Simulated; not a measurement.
# Ti2O2Cl2, r2SCAN with spin-orbit coupling: a self-consistent calculation at fixed positions

Program: an electronic-structure code (development build), plane waves with its own PAW datasets. The cell is a known structure type with other elements put in, at an estimated volume. It was generated, and needn't be a real material.

## Input

Lengths are in Å, energies in eV and positions fractional. Keys for the starting density, mixing and convergence are left out.

```yaml
crystal:
  lattice:
    - [3.577408, 0.0, 0.0]
    - [0.0, 3.567526, 0.0]
    - [0.0, 0.0, 7.579757]
  atoms:
    - { symbol: Ti, position: [0.0, 0.5, 0.07], spin: 1, spin_axis: [0.0, 0.0, 1.0] }
    - { symbol: Ti, position: [0.5, 0.0, 0.93], spin: 1, spin_axis: [0.0, 0.0, 1.0] }
    - { symbol: O, position: [0.0, 0.0, 0.94] }
    - { symbol: O, position: [0.5, 0.5, 0.06] }
    - { symbol: Cl, position: [0.0, 0.0, 0.3] }
    - { symbol: Cl, position: [0.5, 0.5, 0.7] }
kpoints:
  mp_grid: { grid: [5, 5, 3], shift: [0.5, 0.5, 0.5] }
magnetization:
  noncollinear: true
  spin_orbit: true
scf:
  occupations: { method: fermi_dirac }
hamiltonian:
  pseudopotentials: { kind: paw_fr }
  xc: r2scan
basis:
  ecutwfc: 500
```

## Result

- Free energy: -8318.7936 eV per cell, -1386.4656 eV per atom (its zero depends on the PAW datasets)
- Energy extrapolated to zero smearing: -8318.7483 eV per cell
- Valence electrons: 50
- k-points at the start of the run: 18
- Spin: spinor wavefunctions
- Total spin moment of the cell: about (0.0, 0.0, 1.0) μB

Electrons near each atom are the smooth valence density's integral over a sphere (radii in Å: Ti 1.40, O 0.95, Cl 1.28). The spheres may overlap, only waves up to 11 Å⁻¹ are summed, and the values aren't ionic charges. The spin moments are the program's own, under a smooth weight round each atom that overlaps its neighbours', so an atom can show some of a neighbour's spin and they needn't add up to the total.

| Atom | Electrons | Spin moment (x, y, z), μB |
|---|---|---|
| Ti 1 | 12.31 | 0.00, 0.00, 0.39 |
| Ti 2 | 12.31 | 0.00, 0.00, 0.39 |
| O 3 | 6.00 | 0.00, 0.00, 0.10 |
| O 4 | 6.00 | 0.00, 0.00, 0.10 |
| Cl 5 | 6.27 | 0.00, 0.00, 0.02 |
| Cl 6 | 6.27 | 0.00, 0.00, 0.02 |

Long-wave Fourier components of the smooth valence density, as its integral over the cell times exp(-iG·r), in electrons:

| h k l | d, Å | Re | Im |
|---|---|---|---|
| 0 0 1 | 7.580 | 26.3 | 0.00 |
| 0 0 2 | 3.790 | 10.7 | 0.00 |
| 1 0 1 | 3.235 | 0.00 | -10.4 |
| 1 0 -1 | 3.235 | 0.00 | 10.4 |
| 0 1 1 | 3.228 | 0.00 | 2.54 |
| 0 1 -1 | 3.228 | 0.00 | -2.54 |
| 1 0 2 | 2.602 | 0.00 | -1.30 |
| 1 0 -2 | 2.602 | 0.00 | 1.30 |
| 0 1 2 | 2.598 | 0.00 | 18.7 |
| 0 1 -2 | 2.598 | 0.00 | -18.7 |
| 0 0 3 | 2.527 | 10.8 | 0.00 |
| 1 1 0 | 2.526 | 0.70 | 0.00 |
| 1 -1 0 | 2.526 | 0.70 | 0.00 |
| 1 1 1 | 2.397 | -5.08 | 0.00 |

This state isn't known to be the ground state.
